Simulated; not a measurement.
# Tl, r2SCAN: a self-consistent calculation at fixed positions

Program: an electronic-structure code (development build), plane waves with its own PAW datasets. The system is an isolated atom, molecule or cluster in a periodic box.

## Input

Lengths are in Å, energies in eV and positions fractional. Keys for the starting density, mixing and convergence are left out.

```yaml
crystal:
  lattice:
    - [8.899411, 0.0, 0.0]
    - [0.0, 8.494164, 0.0]
    - [0.0, 0.0, 9.992179]
  atoms:
    - { symbol: Tl, position: [0.939484, 0.348878, 0.347664] }
kpoints:
  mp_grid: { grid: [1, 1, 1], shift: [0.0, 0.0, 0.0] }
magnetization:
  spin_polarized: false
scf:
  occupations: { method: fermi_dirac }
  lower_state_search: "off"
hamiltonian:
  pseudopotentials: { kind: paw }
  xc: r2scan
basis:
  ecutwfc: 500
```

## Result

- Free energy: -11456.2378 eV per cell, -11456.2378 eV per atom (its zero depends on the PAW datasets)
- Energy extrapolated to zero smearing: -11456.1181 eV per cell
- Valence electrons: 13
- k-points at the start of the run: 1
- Spin: not polarised

Electrons near each atom are the smooth valence density's integral over a sphere (radii in Å: Tl 1.40). The spheres may overlap, only waves up to 11 Å⁻¹ are summed, and the values aren't ionic charges.

| Atom | Electrons |
|---|---|
| Tl 1 | 11.14 |

Long-wave Fourier components of the smooth valence density, as its integral over the cell times exp(-iG·r), in electrons:

| h k l | d, Å | Re | Im |
|---|---|---|---|
| 0 0 1 | 9.992 | -6.91 | -9.81 |
| 1 0 0 | 8.899 | 11.1 | 4.43 |
| 0 1 0 | 8.494 | -6.91 | -9.65 |
| 1 0 1 | 6.646 | -2.57 | -10.8 |
| 1 0 -1 | 6.646 | -9.30 | 6.06 |
| 0 1 1 | 6.472 | -3.64 | 10.4 |
| 0 1 -1 | 6.472 | 11.0 | -0.08 |
| 1 1 0 | 6.145 | -2.62 | -10.6 |
| 1 -1 0 | 6.145 | -9.24 | 5.91 |
| 1 1 1 | 5.234 | -6.73 | 7.73 |
| 1 1 -1 | 5.234 | 9.55 | 3.73 |
| 1 -1 1 | 5.234 | 9.49 | 3.88 |
| 1 -1 -1 | 5.234 | 0.46 | -10.2 |
| 0 0 2 | 4.996 | -3.30 | 9.22 |

This state isn't known to be the ground state.
